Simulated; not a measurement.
# Pd12Hf4, r2SCAN: a self-consistent calculation at fixed positions

Program: an electronic-structure code (development build), plane waves with its own PAW datasets. The cell is a slab in vacuum. It was generated, and needn't be a real material.

## Input

Lengths are in Å, energies in eV and positions fractional. Keys for the starting density, mixing and convergence are left out.

```yaml
crystal:
  lattice:
    - [5.639915, 0.0, 0.0]
    - [2.861319, 5.007424, 0.0]
    - [0.0, 0.0, 21.33591]
  atoms:
    - { symbol: Pd, position: [0.540244, 0.472104, 0.159734] }
    - { symbol: Pd, position: [0.574131, 0.995343, 0.382927] }
    - { symbol: Pd, position: [0.029634, 0.510758, 0.163055] }
    - { symbol: Pd, position: [0.562822, 0.496434, 0.387866] }
    - { symbol: Pd, position: [0.546626, 0.976675, 0.168192] }
    - { symbol: Pd, position: [0.073512, 0.505255, 0.386067] }
    - { symbol: Pd, position: [0.850637, 0.852484, 0.265841] }
    - { symbol: Pd, position: [0.151234, 0.679219, 0.057068] }
    - { symbol: Pd, position: [0.377099, 0.825318, 0.272105] }
    - { symbol: Pd, position: [0.181235, 0.192279, 0.063408] }
    - { symbol: Pd, position: [0.88771, 0.304695, 0.275687] }
    - { symbol: Pd, position: [0.696578, 0.15054, 0.056822] }
    - { symbol: Hf, position: [0.381813, 0.305176, 0.288478] }
    - { symbol: Hf, position: [0.671571, 0.677342, 0.054459] }
    - { symbol: Hf, position: [0.066307, 0.949788, 0.162788] }
    - { symbol: Hf, position: [0.090088, 0.028863, 0.381075] }
kpoints:
  mp_grid: { grid: [4, 4, 1], shift: [0.0, 0.5, 0.0] }
magnetization:
  spin_polarized: false
scf:
  occupations: { method: fermi_dirac, width: 0.0763 }
  lower_state_search: "off"
hamiltonian:
  pseudopotentials: { kind: paw }
  xc: r2scan
basis:
  ecutwfc: 500
```

## Result

- Free energy: -146767.2235 eV per cell, -9172.9515 eV per atom (its zero depends on the PAW datasets)
- Energy extrapolated to zero smearing: -146767.1808 eV per cell
- Valence electrons: 320
- k-points at the start of the run: 8
- Spin: not polarised

Electrons near each atom are the smooth valence density's integral over a sphere (radii in Å: Pd 1.40, Hf 1.40). The spheres may overlap, only waves up to 11 Å⁻¹ are summed, and the values aren't ionic charges.

| Atom | Electrons |
|---|---|
| Pd 1 | 17.38 |
| Pd 2 | 17.40 |
| Pd 3 | 17.46 |
| Pd 4 | 17.29 |
| Pd 5 | 17.48 |
| Pd 6 | 17.34 |
| Pd 7 | 17.48 |
| Pd 8 | 17.40 |
| Pd 9 | 17.44 |
| Pd 10 | 17.34 |
| Pd 11 | 17.41 |
| Pd 12 | 17.32 |
| Hf 13 | 23.97 |
| Hf 14 | 23.78 |
| Hf 15 | 23.99 |
| Hf 16 | 23.84 |

Long-wave Fourier components of the smooth valence density, as its integral over the cell times exp(-iG·r), in electrons:

| h k l | d, Å | Re | Im |
|---|---|---|---|
| 0 0 1 | 21.336 | 42.7 | -227 |
| 0 0 2 | 10.668 | -41.5 | -17.4 |
| 0 0 3 | 7.112 | 38.2 | -66.0 |
| 0 0 4 | 5.334 | -45.3 | -38.2 |
| 0 1 0 | 5.007 | 13.7 | 1.47 |
| 1 1 0 | 4.932 | -0.07 | -0.76 |
| 1 0 0 | 4.897 | 3.50 | -5.26 |
| 0 1 1 | 4.875 | -5.45 | 3.39 |
| 0 1 -1 | 4.875 | 0.37 | 30.4 |
| 1 1 1 | 4.805 | -1.17 | -0.48 |
| 1 1 -1 | 4.805 | -5.48 | 3.66 |
| 1 0 1 | 4.773 | -5.35 | 9.34 |
| 1 0 -1 | 4.773 | 10.7 | 13.8 |
| 0 1 2 | 4.533 | 9.39 | 10.3 |

This state isn't known to be the ground state.
